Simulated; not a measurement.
# NiC2N2S2, r2SCAN: a self-consistent calculation at fixed positions

Program: an electronic-structure code (development build), plane waves with its own PAW datasets. The cell is a known structure type with other elements put in, then strained and with its atoms displaced. It was generated, and needn't be a real material.

## Input

Lengths are in Å, energies in eV and positions fractional. Keys for the starting density, mixing and convergence are left out.

```yaml
crystal:
  lattice:
    - [0.055472, 3.704145, -0.035937]
    - [5.563806, -1.773176, 0.196219]
    - [1.579126, 0.082317, -5.868102]
  atoms:
    - { symbol: Ni, position: [0.984129, 0.98852, 0.00881] }
    - { symbol: C, position: [0.821845, 0.53061, 0.78014] }
    - { symbol: C, position: [0.245898, 0.466295, 0.220799] }
    - { symbol: "N", position: [0.852804, 0.727511, 0.832982] }
    - { symbol: "N", position: [0.155984, 0.261744, 0.171871] }
    - { symbol: S, position: [0.585718, 0.229978, 0.731077] }
    - { symbol: S, position: [0.398939, 0.774, 0.242075] }
kpoints:
  mp_grid: { grid: [5, 4, 3], shift: [0.0, 0.5, 0.0] }
magnetization:
  spin_polarized: false
scf:
  occupations: { method: fermi_dirac }
  lower_state_search: "off"
hamiltonian:
  pseudopotentials: { kind: paw }
  xc: r2scan
basis:
  ecutwfc: 500
```

## Result

- Free energy: -8926.6343 eV per cell, -1275.2335 eV per atom (its zero depends on the PAW datasets)
- Energy extrapolated to zero smearing: -8926.5500 eV per cell
- Valence electrons: 48
- k-points at the start of the run: 30
- Spin: not polarised

Electrons near each atom are the smooth valence density's integral over a sphere (radii in Å: Ni 1.38, C 1.06, N 1.02, S 1.32). The spheres may overlap, only waves up to 11 Å⁻¹ are summed, and the values aren't ionic charges.

| Atom | Electrons |
|---|---|
| Ni 1 | 17.50 |
| C 2 | 4.37 |
| C 3 | 4.39 |
| N 4 | 5.17 |
| N 5 | 5.14 |
| S 6 | 5.30 |
| S 7 | 5.45 |

Long-wave Fourier components of the smooth valence density, as the integral over the cell of the density times exp(-iG·r), in electrons:

| h k l | d, Å | Re | Im |
|---|---|---|---|
| 0 0 1 | 5.915 | 21.7 | -0.99 |
| 0 1 0 | 5.445 | 10.1 | 1.05 |
| 0 1 1 | 4.558 | 13.7 | 0.69 |
| 0 1 -1 | 3.615 | 14.1 | 2.81 |
| 1 0 0 | 3.530 | 14.6 | 0.83 |
| 1 -1 0 | 3.481 | 15.6 | -0.12 |
| 1 0 1 | 3.165 | 3.83 | 1.22 |
| 1 -1 -1 | 3.073 | 4.06 | 2.21 |
| 0 0 2 | 2.957 | 1.20 | -2.17 |
| 1 -1 1 | 2.932 | 27.1 | -1.24 |
| 1 0 -1 | 2.913 | 26.5 | 1.01 |
| 0 1 2 | 2.890 | 10.8 | -0.63 |
| 0 2 0 | 2.722 | 5.96 | 1.67 |
| 0 2 1 | 2.720 | 14.7 | 1.18 |

This state isn't known to be the ground state. Spin polarisation was switched off, and a magnetic state may lie much lower.
